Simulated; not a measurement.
# TbO2, PBE +U: a self-consistent calculation at fixed positions

Program: an electronic-structure code (development build), plane waves with its own PAW datasets. The cell is a known structure type with other elements put in, at an estimated volume. It was generated, and needn't be a real material.

## Input

Lengths are in Å, energies in eV and positions fractional. Keys for the starting density, mixing and convergence are left out.

```yaml
crystal:
  lattice:
    - [0.0, 2.61621969, 2.61621969]
    - [2.61621969, 0.0, 2.61621969]
    - [2.61621969, 2.61621969, 0.0]
  atoms:
    - { symbol: Tb, position: [0.0, 0.0, 0.0], spin: 7.0 }
    - { symbol: O, position: [0.25, 0.25, 0.25] }
    - { symbol: O, position: [0.75, 0.75, 0.75] }
kpoints:
  mp_grid: { grid: [6, 6, 6], shift: [0.0, 0.0, 0.0] }
magnetization:
  spin_polarized: true
scf:
  occupations: { method: fermi_dirac, width: 0.0482 }
hamiltonian:
  pseudopotentials: { kind: paw }
  xc: pbe
  hubbard:
    projectors: all-electron-ortho-atomic
    sites: [{ species: Tb, l: f, u_eff: 6.04 }]
basis:
  ecutwfc: 420
```

## Result

- Free energy: -11080.9744 eV per cell, -3693.6581 eV per atom (its zero depends on the PAW datasets)
- Energy extrapolated to zero smearing: -11080.9639 eV per cell
- Valence electrons: 31
- k-points at the start of the run: 16
- Spin: collinear
- Total spin moment of the cell: about 6.7 μB

Electrons near each atom are the smooth valence density's integral over a sphere (radii in Å: Tb 1.40, O 0.95). The spheres may overlap, only waves up to 11 Å⁻¹ are summed, and the values aren't ionic charges. The spin moments are the program's own, from other spheres that don't overlap.

| Atom | Electrons | Spin moment, μB |
|---|---|---|
| Tb 1 | 16.93 | 6.28 |
| O 2 | 5.72 | 0.17 |
| O 3 | 5.72 | 0.17 |

Eigenvalues of the Hubbard occupation matrices (spin up; spin down):

- Tb 1 4f: 1.00 1.00 1.00 1.00 1.00 1.00 1.00; 0.01 0.01 0.01 0.02 0.02 0.02 0.61

Long-wave Fourier components of the smooth valence density, as its integral over the cell times exp(-iG·r), in electrons:

| h k l | d, Å | Re | Im |
|---|---|---|---|
| 0 0 1 | 3.021 | 11.5 | 0.00 |
| 0 1 0 | 3.021 | 11.5 | 0.00 |
| 1 0 0 | 3.021 | 11.5 | 0.00 |
| 1 1 1 | 3.021 | 11.5 | 0.00 |
| 0 1 1 | 2.616 | 1.93 | 0.00 |
| 1 0 1 | 2.616 | 1.93 | 0.00 |
| 1 1 0 | 2.616 | 1.93 | 0.00 |
| 1 2 1 | 1.850 | 12.1 | 0.00 |
| 2 1 1 | 1.850 | 12.1 | 0.00 |
| 0 1 -1 | 1.850 | 12.1 | 0.00 |
| 1 0 -1 | 1.850 | 12.1 | 0.00 |
| 1 1 2 | 1.850 | 12.1 | 0.00 |
| 1 -1 0 | 1.850 | 12.1 | 0.00 |
| 0 1 2 | 1.578 | 5.00 | 0.00 |

This state isn't known to be the ground state. An open f shell has many self-consistent states, and a run often ends in a higher one.
